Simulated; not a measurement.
# Co4U2, HSE06: a self-consistent calculation at fixed positions

Program: an electronic-structure code (development build), plane waves with its own PAW datasets. The cell matches entry 1525004 of the Crystallography Open Database, at 1.045 times its volume per atom.

## Input

Lengths are in Å, energies in eV and positions fractional. Keys for the starting density, mixing and convergence are left out.

```yaml
crystal:
  lattice:
    - [0.0, 3.540787, 3.540787]
    - [3.540787, 0.0, 3.540787]
    - [3.540787, 3.540787, 0.0]
  atoms:
    - { symbol: Co, position: [0.625, 0.625, 0.625] }
    - { symbol: Co, position: [0.125, 0.625, 0.625] }
    - { symbol: Co, position: [0.625, 0.625, 0.125] }
    - { symbol: Co, position: [0.625, 0.125, 0.625] }
    - { symbol: U, position: [0.0, 0.0, 0.0] }
    - { symbol: U, position: [0.25, 0.25, 0.25] }
kpoints:
  mp_grid: { grid: [3, 3, 3], shift: [0, 0, 0] }
magnetization:
  spin_polarized: false
scf:
  occupations: { method: methfessel_paxton, width: 0.0451 }
hamiltonian:
  pseudopotentials: { kind: paw }
  xc: hse06
basis:
  ecutwfc: 420
```

## Result

The hybrid ran on the mesh above. Its free energy and density were then corrected to a 5×5×5 mesh, by adding the change that a PBE run showed between the two meshes.

- Free energy: -48673.0865 eV per cell, -8112.1811 eV per atom (its zero depends on the PAW datasets)
- Valence electrons: 96
- k-points at the start of the run: 4
- Spin: not polarised

Electrons near each atom are the smooth valence density's integral over a sphere (radii in Å: Co 1.39, U 1.40). The spheres may overlap, only waves up to 11 Å⁻¹ are summed, and the values aren't ionic charges.

| Atom | Electrons |
|---|---|
| Co 1 | 17.03 |
| Co 2 | 17.03 |
| Co 3 | 17.03 |
| Co 4 | 17.03 |
| U 5 | 10.88 |
| U 6 | 10.88 |

Long-wave Fourier components of the smooth valence density, as the integral over the cell of the density times exp(-iG·r), in electrons:

| h k l | d, Å | Re | Im |
|---|---|---|---|
| 0 0 1 | 4.088 | -12.2 | 12.2 |
| 0 1 0 | 4.088 | -12.2 | 12.2 |
| 1 0 0 | 4.088 | -12.2 | 12.2 |
| 1 1 1 | 4.088 | -12.2 | -12.2 |
| 0 1 -1 | 2.504 | 7.20 | 0.00 |
| 1 0 -1 | 2.504 | 7.20 | 0.00 |
| 1 1 2 | 2.504 | 7.20 | 0.00 |
| 1 2 1 | 2.504 | 7.20 | 0.00 |
| 1 -1 0 | 2.504 | 7.20 | 0.00 |
| 2 1 1 | 2.504 | 7.20 | 0.00 |
| 0 1 2 | 2.135 | 16.6 | 16.6 |
| 0 2 1 | 2.135 | 16.6 | 16.6 |
| 1 0 2 | 2.135 | 16.6 | 16.6 |
| 1 1 -1 | 2.135 | 16.6 | -16.6 |

This state isn't known to be the ground state. Spin polarisation was switched off, and a magnetic state may lie much lower.
